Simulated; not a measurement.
# AuCl2O2H4, r2SCAN: a self-consistent calculation at fixed positions

Program: an electronic-structure code (development build), plane waves with its own PAW datasets. The cell is a known structure type with other elements put in, then strained and with its atoms displaced. It was generated, and needn't be a real material.

## Input

Lengths are in Å, energies in eV and positions fractional. Keys for the starting density, mixing and convergence are left out.

```yaml
crystal:
  lattice:
    - [3.648771, 4.434813, 0.006719]
    - [3.742262, -4.513526, -0.024094]
    - [0.563598, -0.018687, -3.740748]
  atoms:
    - { symbol: Au, position: [0.0075, 0.997917, 0.990686] }
    - { symbol: Cl, position: [0.237763, 0.253549, 0.428786] }
    - { symbol: Cl, position: [0.781318, 0.770257, 0.534015] }
    - { symbol: O, position: [0.245019, 0.756778, 0.01017] }
    - { symbol: O, position: [0.768734, 0.259431, 0.011656] }
    - { symbol: H, position: [0.398528, 0.780994, 0.891139] }
    - { symbol: H, position: [0.20205, 0.5898, 0.098188] }
    - { symbol: H, position: [0.596068, 0.23009, 0.105061] }
    - { symbol: H, position: [0.77628, 0.392667, 0.903967] }
kpoints:
  mp_grid: { grid: [3, 3, 5], shift: [0.5, 0.0, 0.0] }
magnetization:
  spin_polarized: false
scf:
  occupations: { method: cold, width: 0.0412 }
  lower_state_search: "off"
hamiltonian:
  pseudopotentials: { kind: paw }
  xc: r2scan
basis:
  ecutwfc: 500
```

## Result

- Free energy: -16531.2909 eV per cell, -1836.8101 eV per atom (its zero depends on the PAW datasets)
- Energy extrapolated to zero smearing: -16531.2915 eV per cell
- Valence electrons: 49
- k-points at the start of the run: 23
- Spin: not polarised

Electrons near each atom are the smooth valence density's integral over a sphere (radii in Å: Au 1.40, Cl 1.28, O 0.95, H 0.66). The spheres may overlap, only waves up to 11 Å⁻¹ are summed, and the values aren't ionic charges.

| Atom | Electrons |
|---|---|
| Au 1 | 17.74 |
| Cl 2 | 6.20 |
| Cl 3 | 6.23 |
| O 4 | 6.06 |
| O 5 | 6.12 |
| H 6 | 1.14 |
| H 7 | 1.01 |
| H 8 | 0.97 |
| H 9 | 1.48 |

Long-wave Fourier components of the smooth valence density, as its integral over the cell times exp(-iG·r), in electrons:

| h k l | d, Å | Re | Im |
|---|---|---|---|
| 0 1 0 | 5.714 | 15.8 | 0.07 |
| 1 0 0 | 5.604 | 17.7 | -0.87 |
| 1 -1 0 | 4.473 | 12.6 | -0.89 |
| 0 0 1 | 3.739 | 16.9 | -0.91 |
| 1 1 0 | 3.652 | 15.9 | -0.20 |
| 0 1 1 | 3.321 | 8.63 | 0.77 |
| 1 0 1 | 3.284 | 9.06 | -0.12 |
| 0 1 -1 | 2.967 | 13.2 | -1.02 |
| 1 0 -1 | 2.962 | 13.2 | -1.39 |
| 1 -1 -1 | 2.879 | -4.93 | -1.39 |
| 1 -1 1 | 2.860 | -4.54 | -0.35 |
| 0 2 0 | 2.857 | -4.57 | 2.27 |
| 1 1 1 | 2.836 | 26.7 | -1.14 |
| 2 0 0 | 2.802 | -4.21 | 0.35 |

This state isn't known to be the ground state.
